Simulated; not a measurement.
# ZnCa2N2, r2SCAN: a self-consistent calculation at fixed positions

Program: an electronic-structure code (development build), plane waves with its own PAW datasets. The cell is strained, with displaced atoms. It was generated, and needn't be a real material.

## Input

Lengths are in Å, energies in eV and positions fractional. Keys for the starting density, mixing and convergence are left out.

```yaml
crystal:
  lattice:
    - [0.021789, 3.638531, 0.050453]
    - [3.579485, 0.021789, -0.019762]
    - [1.835541, 1.741051, -6.349019]
  atoms:
    - { symbol: Zn, position: [0.003712, 0.999824, 0.004036] }
    - { symbol: Ca, position: [0.339794, 0.333344, 0.328042] }
    - { symbol: Ca, position: [0.664102, 0.676334, 0.677244] }
    - { symbol: "N", position: [0.140154, 0.138329, 0.705673] }
    - { symbol: "N", position: [0.844314, 0.843869, 0.290981] }
kpoints:
  mp_grid: { grid: [5, 5, 3], shift: [0.0, 0.0, 0.0] }
magnetization:
  spin_polarized: false
scf:
  occupations: { method: tetrahedron }
  lower_state_search: "off"
hamiltonian:
  pseudopotentials: { kind: paw }
  xc: r2scan
basis:
  ecutwfc: 500
```

## Result

- Free energy: -7742.8794 eV per cell, -1548.5759 eV per atom (its zero depends on the PAW datasets)
- Valence electrons: 42
- k-points at the start of the run: 38
- Spin: not polarised

Electrons near each atom are the smooth valence density's integral over a sphere (radii in Å: Zn 1.40, Ca 1.40, N 1.02). The spheres may overlap, only waves up to 11 Å⁻¹ are summed, and the values aren't ionic charges.

| Atom | Electrons |
|---|---|
| Zn 1 | 11.88 |
| Ca 2 | 8.55 |
| Ca 3 | 8.54 |
| N 4 | 4.79 |
| N 5 | 4.83 |

Long-wave Fourier components of the smooth valence density, as the integral over the cell of the density times exp(-iG·r), in electrons:

| h k l | d, Å | Re | Im |
|---|---|---|---|
| 0 0 1 | 6.362 | 0.53 | -0.17 |
| 1 0 0 | 3.523 | 7.26 | 0.10 |
| 1 0 1 | 3.472 | 7.41 | 0.04 |
| 0 1 1 | 3.456 | 6.75 | 0.44 |
| 0 1 0 | 3.435 | 7.84 | 0.45 |
| 0 0 2 | 3.181 | -4.92 | -0.35 |
| 1 0 -1 | 2.800 | 12.5 | -0.17 |
| 0 1 2 | 2.751 | 12.4 | -1.52 |
| 1 0 2 | 2.724 | 12.4 | -1.47 |
| 0 1 -1 | 2.720 | 12.4 | -0.20 |
| 1 1 1 | 2.567 | 23.2 | -0.24 |
| 1 -1 0 | 2.536 | 23.0 | -0.06 |
| 1 1 0 | 2.390 | 1.17 | -0.12 |
| 1 -1 -1 | 2.378 | 2.11 | -0.09 |

This state isn't known to be the ground state.
